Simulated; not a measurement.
# Se4In2Cd, PBE: a self-consistent calculation at fixed positions

Program: an electronic-structure code (development build), plane waves with its own PAW datasets. The cell is a known structure type with other elements put in, then strained and with its atoms displaced. It was generated, and needn't be a real material.

## Input

Lengths are in Å, energies in eV and positions fractional. Keys for the starting density, mixing and convergence are left out.

```yaml
crystal:
  lattice:
    - [0.037746, 6.075026, 0.020943]
    - [6.033812, 0.037746, 0.026174]
    - [3.011328, 3.036822, -5.63167]
  atoms:
    - { symbol: Se, position: [0.421529, 0.398644, 0.710825] }
    - { symbol: Se, position: [0.597817, 0.137926, 0.261293] }
    - { symbol: Se, position: [0.87312, 0.88148, 0.721457] }
    - { symbol: Se, position: [0.115124, 0.61761, 0.260594] }
    - { symbol: In, position: [0.75883, 0.255511, 0.484858] }
    - { symbol: In, position: [0.495549, 0.513688, 0.988725] }
    - { symbol: Cd, position: [0.989166, 0.001554, 0.985081] }
kpoints:
  mp_grid: { grid: [4, 4, 3], shift: [0.0, 0.0, 0.0] }
magnetization:
  spin_polarized: false
scf:
  occupations: { method: tetrahedron }
  lower_state_search: "off"
hamiltonian:
  pseudopotentials: { kind: paw }
  xc: pbe
basis:
  ecutwfc: 420
```

## Result

- Free energy: -41329.8346 eV per cell, -5904.2621 eV per atom (its zero depends on the PAW datasets)
- Valence electrons: 110
- k-points at the start of the run: 26
- Spin: not polarised

Electrons near each atom are the smooth valence density's integral over a sphere (radii in Å: Se 1.40, In 1.40, Cd 1.40). The spheres may overlap, only waves up to 11 Å⁻¹ are summed, and the values aren't ionic charges.

| Atom | Electrons |
|---|---|
| Se 1 | 15.13 |
| Se 2 | 15.08 |
| Se 3 | 15.13 |
| Se 4 | 15.10 |
| In 5 | 11.75 |
| In 6 | 11.55 |
| Cd 7 | 18.65 |

Long-wave Fourier components of the smooth valence density, as its integral over the cell times exp(-iG·r), in electrons:

| h k l | d, Å | Re | Im |
|---|---|---|---|
| 0 0 1 | 5.655 | 9.49 | 0.81 |
| 1 0 0 | 5.367 | 3.77 | 13.6 |
| 0 1 0 | 5.342 | 4.16 | -9.83 |
| 1 0 1 | 5.336 | 3.75 | -10.3 |
| 0 1 1 | 5.304 | 4.53 | 13.0 |
| 1 1 1 | 4.308 | 16.2 | 3.89 |
| 1 -1 0 | 4.254 | 16.1 | -2.12 |
| 1 1 0 | 3.445 | 34.4 | 45.8 |
| 1 1 2 | 3.409 | 34.2 | -41.5 |
| 1 -1 1 | 3.402 | 25.3 | 51.1 |
| 1 -1 -1 | 3.398 | 29.7 | -46.3 |
| 1 0 -1 | 3.213 | 9.81 | -6.70 |
| 0 1 -1 | 3.210 | 9.95 | 7.49 |
| 1 0 2 | 3.193 | 7.21 | 9.75 |

This state isn't known to be the ground state.
